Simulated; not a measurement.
# Ni2AlGd2, PBE: a self-consistent calculation at fixed positions

Program: an electronic-structure code (development build), plane waves with its own PAW datasets. The cell is a known structure type with other elements put in, then strained and with its atoms displaced. It was generated, and needn't be a real material.

## Input

Lengths are in Å, energies in eV and positions fractional. Keys for the starting density, mixing and convergence are left out.

```yaml
crystal:
  lattice:
    - [-1.941681, 2.76583, 4.421139]
    - [4.040392, 0.020784, 0.062053]
    - [1.969571, 2.773193, -4.412486]
  atoms:
    - { symbol: Ni, position: [0.718387, 0.523694, 0.713327], spin: 2.0 }
    - { symbol: Ni, position: [0.278063, 0.501655, 0.276423], spin: -2.0 }
    - { symbol: Al, position: [0.000394, 0.994381, 0.011744], spin: 0.0 }
    - { symbol: Gd, position: [0.299454, 0.792332, 0.700205], spin: 7.0 }
    - { symbol: Gd, position: [0.716467, 0.221148, 0.296567], spin: -7.0 }
kpoints:
  mp_grid: { grid: [4, 5, 4], shift: [0.0, 0.0, 0.0] }
magnetization:
  spin_polarized: true
scf:
  occupations: { method: gaussian, width: 0.0377 }
hamiltonian:
  pseudopotentials: { kind: paw }
  xc: pbe
basis:
  ecutwfc: 420
```

## Result

- Free energy: -30883.8314 eV per cell, -6176.7663 eV per atom (its zero depends on the PAW datasets)
- Energy extrapolated to zero smearing: -30883.8302 eV per cell
- Valence electrons: 75
- k-points at the start of the run: 42
- Spin: collinear
- Total spin moment of the cell: about 0.0 μB

Electrons near each atom are the smooth valence density's integral over a sphere (radii in Å: Ni 1.38, Al 1.40, Gd 1.40). The spheres may overlap, only waves up to 11 Å⁻¹ are summed, and the values aren't ionic charges. The spin moments are the program's own, from other spheres that don't overlap.

| Atom | Electrons | Spin moment, μB |
|---|---|---|
| Ni 1 | 17.62 | -0.01 |
| Ni 2 | 17.65 | -0.01 |
| Al 3 | 2.18 | 0.00 |
| Gd 4 | 15.74 | 6.95 |
| Gd 5 | 15.74 | -6.97 |

Long-wave Fourier components of the smooth valence density, as its integral over the cell times exp(-iG·r), in electrons:

| h k l | d, Å | Re | Im |
|---|---|---|---|
| 1 0 0 | 4.707 | -11.5 | 0.29 |
| 0 0 1 | 4.695 | -13.0 | -0.42 |
| 1 0 -1 | 4.446 | 10.1 | 0.84 |
| 0 1 0 | 3.719 | -23.2 | 2.19 |
| 1 -1 -1 | 3.637 | -20.5 | -1.85 |
| 0 1 1 | 3.279 | -17.9 | 0.52 |
| 1 -1 0 | 3.248 | -14.3 | 0.79 |
| 1 0 1 | 2.769 | -4.47 | -1.86 |
| 1 1 0 | 2.672 | 19.7 | -1.72 |
| 0 1 -1 | 2.651 | 22.9 | -1.56 |
| 2 0 -1 | 2.617 | 9.09 | -1.41 |
| 1 0 -2 | 2.610 | 8.80 | -0.67 |
| 1 -1 -2 | 2.607 | 18.3 | -0.29 |
| 2 -1 -1 | 2.595 | 21.2 | -0.57 |

This state isn't known to be the ground state.
